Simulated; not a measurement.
# Sn2Se8Cu4Ba2, PBE: a self-consistent calculation at fixed positions

Program: an electronic-structure code (development build), plane waves with its own PAW datasets. The cell matches entry 7228408 of the Crystallography Open Database, at 0.985 times its volume per atom.

## Input

Lengths are in Å, energies in eV and positions fractional. Keys for the starting density, mixing and convergence are left out.

```yaml
crystal:
  lattice:
    - [-11.044956, 0.0, 0.0]
    - [0.0, -5.566256, 3.347017]
    - [0.0, 5.566256, 3.347017]
  atoms:
    - { symbol: Sn, position: [0.75, 0.43886, 0.73406] }
    - { symbol: Sn, position: [0.25, 0.73406, 0.43886] }
    - { symbol: Se, position: [0.75, 0.10935, 0.32845] }
    - { symbol: Se, position: [0.25, 0.32845, 0.10935] }
    - { symbol: Se, position: [0.75, 0.80437, 0.68683] }
    - { symbol: Se, position: [0.25, 0.68683, 0.80437] }
    - { symbol: Se, position: [0.92831, 0.48902, 0.99398] }
    - { symbol: Se, position: [0.07169, 0.99398, 0.48902] }
    - { symbol: Se, position: [0.57169, 0.48902, 0.99398] }
    - { symbol: Se, position: [0.42831, 0.99398, 0.48902] }
    - { symbol: Cu, position: [0.87149, 0.80095, 0.37145] }
    - { symbol: Cu, position: [0.12851, 0.37145, 0.80095] }
    - { symbol: Cu, position: [0.62851, 0.80095, 0.37145] }
    - { symbol: Cu, position: [0.37149, 0.37145, 0.80095] }
    - { symbol: Ba, position: [0.0, 0.99921, 0.99921] }
    - { symbol: Ba, position: [0.5, 0.99921, 0.99921] }
kpoints:
  mp_grid: { grid: [2, 3, 3], shift: [0.5, 0.5, 0.5] }
magnetization:
  spin_polarized: false
scf:
  occupations: { method: fermi_dirac }
  lower_state_search: "off"
hamiltonian:
  pseudopotentials: { kind: paw }
  xc: pbe
basis:
  ecutwfc: 420
```

## Result

- Free energy: -94212.4707 eV per cell, -5888.2794 eV per atom (its zero depends on the PAW datasets)
- Energy extrapolated to zero smearing: -94212.4690 eV per cell
- Valence electrons: 252
- k-points at the start of the run: 4
- Spin: not polarised

Electrons near each atom are the smooth valence density's integral over a sphere (radii in Å: Sn 1.40, Se 1.40, Cu 1.40, Ba 1.40). The spheres may overlap, only waves up to 11 Å⁻¹ are summed, and the values aren't ionic charges.

| Atom | Electrons |
|---|---|
| Sn 1 | 12.38 |
| Sn 2 | 12.38 |
| Se 3 | 15.11 |
| Se 4 | 15.11 |
| Se 5 | 15.18 |
| Se 6 | 15.18 |
| Se 7 | 15.17 |
| Se 8 | 15.17 |
| Se 9 | 15.17 |
| Se 10 | 15.17 |
| Cu 11 | 18.60 |
| Cu 12 | 18.60 |
| Cu 13 | 18.60 |
| Cu 14 | 18.60 |
| Ba 15 | 7.33 |
| Ba 16 | 7.33 |

Long-wave Fourier components of the smooth valence density, as its integral over the cell times exp(-iG·r), in electrons:

| h k l | d, Å | Re | Im |
|---|---|---|---|
| 0 0 1 | 5.737 | -7.36 | 19.3 |
| 0 1 0 | 5.737 | -7.36 | 19.3 |
| 0 1 -1 | 5.566 | -85.7 | 0.00 |
| 2 0 0 | 5.522 | -33.7 | 0.00 |
| 1 0 1 | 5.091 | 28.6 | -18.8 |
| 1 0 -1 | 5.091 | -28.6 | -18.8 |
| 1 1 0 | 5.091 | -28.6 | 18.8 |
| 1 -1 0 | 5.091 | 28.6 | 18.8 |
| 1 1 -1 | 4.971 | -7.64 | 0.00 |
| 1 -1 1 | 4.971 | 7.64 | 0.00 |
| 2 0 1 | 3.979 | 17.9 | -11.2 |
| 2 0 -1 | 3.979 | 17.9 | 11.2 |
| 2 1 0 | 3.979 | 17.9 | -11.2 |
| 2 -1 0 | 3.979 | 17.9 | 11.2 |

This state isn't known to be the ground state.
